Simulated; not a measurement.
# Ho3Rh9B3, PBE: a self-consistent calculation at fixed positions

Program: an electronic-structure code (development build), plane waves with its own PAW datasets. The cell is a slab in vacuum. It was generated, and needn't be a real material.

## Input

Lengths are in Å, energies in eV and positions fractional. Keys for the starting density, mixing and convergence are left out.

```yaml
crystal:
  lattice:
    - [4.026295, 0.0, 0.0]
    - [0.302146, -4.00236, 0.0]
    - [0.0, 0.0, 21.58032]
  atoms:
    - { symbol: Ho, position: [0.974887, 0.101716, 0.139558] }
    - { symbol: Ho, position: [0.978196, 0.077626, 0.332081] }
    - { symbol: Ho, position: [0.900266, 0.155117, 0.528078] }
    - { symbol: Rh, position: [0.442549, 0.55749, 0.138552] }
    - { symbol: Rh, position: [0.485291, 0.638944, 0.332563] }
    - { symbol: Rh, position: [0.423339, 0.645559, 0.521773] }
    - { symbol: Rh, position: [0.465658, 0.980565, 0.050551] }
    - { symbol: Rh, position: [0.481706, 0.026756, 0.236319] }
    - { symbol: Rh, position: [0.408471, 0.161678, 0.42109] }
    - { symbol: Rh, position: [0.973594, 0.521585, 0.043343] }
    - { symbol: Rh, position: [0.905537, 0.660245, 0.237645] }
    - { symbol: Rh, position: [0.951007, 0.606074, 0.427069] }
    - { symbol: B, position: [0.445669, 0.523118, 0.043946] }
    - { symbol: B, position: [0.426494, 0.510487, 0.243968] }
    - { symbol: B, position: [0.425069, 0.632301, 0.424725] }
kpoints:
  mp_grid: { grid: [5, 5, 1], shift: [0.0, 0.0, 0.0] }
magnetization:
  spin_polarized: false
scf:
  occupations: { method: fermi_dirac }
  lower_state_search: "off"
hamiltonian:
  pseudopotentials: { kind: paw }
  xc: pbe
basis:
  ecutwfc: 420
```

## Result

- Free energy: -92045.0054 eV per cell, -6136.3337 eV per atom (its zero depends on the PAW datasets)
- Energy extrapolated to zero smearing: -92043.8548 eV per cell
- Valence electrons: 225
- k-points at the start of the run: 13
- Spin: not polarised

Electrons near each atom are the smooth valence density's integral over a sphere (radii in Å: Ho 1.40, Rh 1.40, B 1.15). The spheres may overlap, only waves up to 11 Å⁻¹ are summed, and the values aren't ionic charges.

| Atom | Electrons |
|---|---|
| Ho 1 | 19.29 |
| Ho 2 | 19.36 |
| Ho 3 | 19.06 |
| Rh 4 | 16.61 |
| Rh 5 | 16.88 |
| Rh 6 | 16.36 |
| Rh 7 | 16.66 |
| Rh 8 | 17.06 |
| Rh 9 | 16.82 |
| Rh 10 | 16.56 |
| Rh 11 | 16.96 |
| Rh 12 | 16.78 |
| B 13 | 3.75 |
| B 14 | 3.58 |
| B 15 | 3.92 |

Long-wave Fourier components of the smooth valence density, as its integral over the cell times exp(-iG·r), in electrons:

| h k l | d, Å | Re | Im |
|---|---|---|---|
| 0 0 1 | 21.580 | -26.2 | -120 |
| 0 0 2 | 10.790 | 24.6 | -12.1 |
| 0 0 3 | 7.193 | -17.4 | -27.3 |
| 0 0 4 | 5.395 | 11.8 | -26.0 |
| 0 0 5 | 4.316 | -12.2 | 0.00 |
| 1 0 0 | 4.015 | 2.26 | 1.80 |
| 0 1 0 | 4.002 | 4.97 | 5.52 |
| 1 0 1 | 3.947 | -1.28 | -1.96 |
| 1 0 -1 | 3.947 | -3.07 | -2.87 |
| 0 1 1 | 3.935 | 7.35 | -3.53 |
| 0 1 -1 | 3.935 | -8.47 | 11.1 |
| 1 0 2 | 3.763 | 4.19 | -5.43 |
| 1 0 -2 | 3.763 | 0.11 | -4.24 |
| 0 1 2 | 3.752 | -15.0 | -9.54 |

This state isn't known to be the ground state.
